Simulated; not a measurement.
# Cr2F6, PBE +U: a self-consistent calculation at fixed positions

Program: an electronic-structure code (development build), plane waves with its own PAW datasets. The cell matches entry 2102655 of the Crystallography Open Database, at 0.984 times its volume per atom.

## Input

Lengths are in Å, energies in eV and positions fractional. Keys for the starting density, mixing and convergence are left out.

```yaml
crystal:
  lattice:
    - [2.38025776, 1.37424326, 4.38883524]
    - [-2.38025776, 1.37424326, 4.38883524]
    - [0.0, -2.74848652, 4.38883524]
  atoms:
    - { symbol: Cr, position: [0.0, 0.0, 0.0], spin: 3.0 }
    - { symbol: Cr, position: [0.5, 0.5, 0.5], spin: 3.0 }
    - { symbol: F, position: [0.8919, 0.6081, 0.25], spin: 0.0 }
    - { symbol: F, position: [0.25, 0.8919, 0.6081], spin: 0.0 }
    - { symbol: F, position: [0.6081, 0.25, 0.8919], spin: 0.0 }
    - { symbol: F, position: [0.1081, 0.3919, 0.75], spin: 0.0 }
    - { symbol: F, position: [0.75, 0.1081, 0.3919], spin: 0.0 }
    - { symbol: F, position: [0.3919, 0.75, 0.1081], spin: 0.0 }
kpoints:
  mp_grid: { grid: [5, 5, 5], shift: [0.5, 0.5, 0.5] }
magnetization:
  spin_polarized: true
scf:
  occupations: { method: fermi_dirac, width: 0.0557 }
hamiltonian:
  pseudopotentials: { kind: paw }
  xc: pbe
  hubbard:
    projectors: all-electron-ortho-atomic
    sites: [{ species: Cr, l: d, u_eff: 5.29 }]
basis:
  ecutwfc: 420
```

## Result

- Free energy: -11604.5207 eV per cell, -1450.5651 eV per atom (its zero depends on the PAW datasets)
- Energy extrapolated to zero smearing: -11604.5207 eV per cell
- Valence electrons: 70
- k-points at the start of the run: 19
- Spin: collinear
- Total spin moment of the cell: about 6.0 μB

Electrons near each atom are the smooth valence density's integral over a sphere (radii in Å: Cr 1.40, F 0.96). The spheres may overlap, only waves up to 11 Å⁻¹ are summed, and the values aren't ionic charges. The spin moments are the program's own, from other spheres that don't overlap.

| Atom | Electrons | Spin moment, μB |
|---|---|---|
| Cr 1 | 14.47 | 2.40 |
| Cr 2 | 14.47 | 2.40 |
| F 3 | 6.80 | 0.01 |
| F 4 | 6.80 | 0.01 |
| F 5 | 6.80 | 0.01 |
| F 6 | 6.80 | 0.01 |
| F 7 | 6.80 | 0.01 |
| F 8 | 6.80 | 0.01 |

Long-wave Fourier components of the smooth valence density, as its integral over the cell times exp(-iG·r), in electrons:

| h k l | d, Å | Re | Im |
|---|---|---|---|
| 1 0 1 | 3.494 | 22.9 | 0.00 |
| 0 1 1 | 3.494 | 22.9 | 0.00 |
| 1 1 0 | 3.494 | 22.9 | 0.00 |
| 2 1 1 | 2.572 | 13.9 | 0.00 |
| 1 1 2 | 2.572 | 13.9 | 0.00 |
| 1 2 1 | 2.572 | 13.9 | 0.00 |
| 0 1 -1 | 2.380 | 1.78 | 0.00 |
| 1 0 -1 | 2.380 | 1.78 | 0.00 |
| 1 -1 0 | 2.380 | 1.78 | 0.00 |
| 2 2 2 | 2.194 | -11.8 | 0.00 |
| 0 1 2 | 2.092 | 21.3 | 0.00 |
| 1 0 2 | 2.092 | -21.3 | 0.00 |
| 2 0 1 | 2.092 | 21.3 | 0.00 |
| 2 1 0 | 2.092 | -21.3 | 0.00 |

This state isn't known to be the ground state.
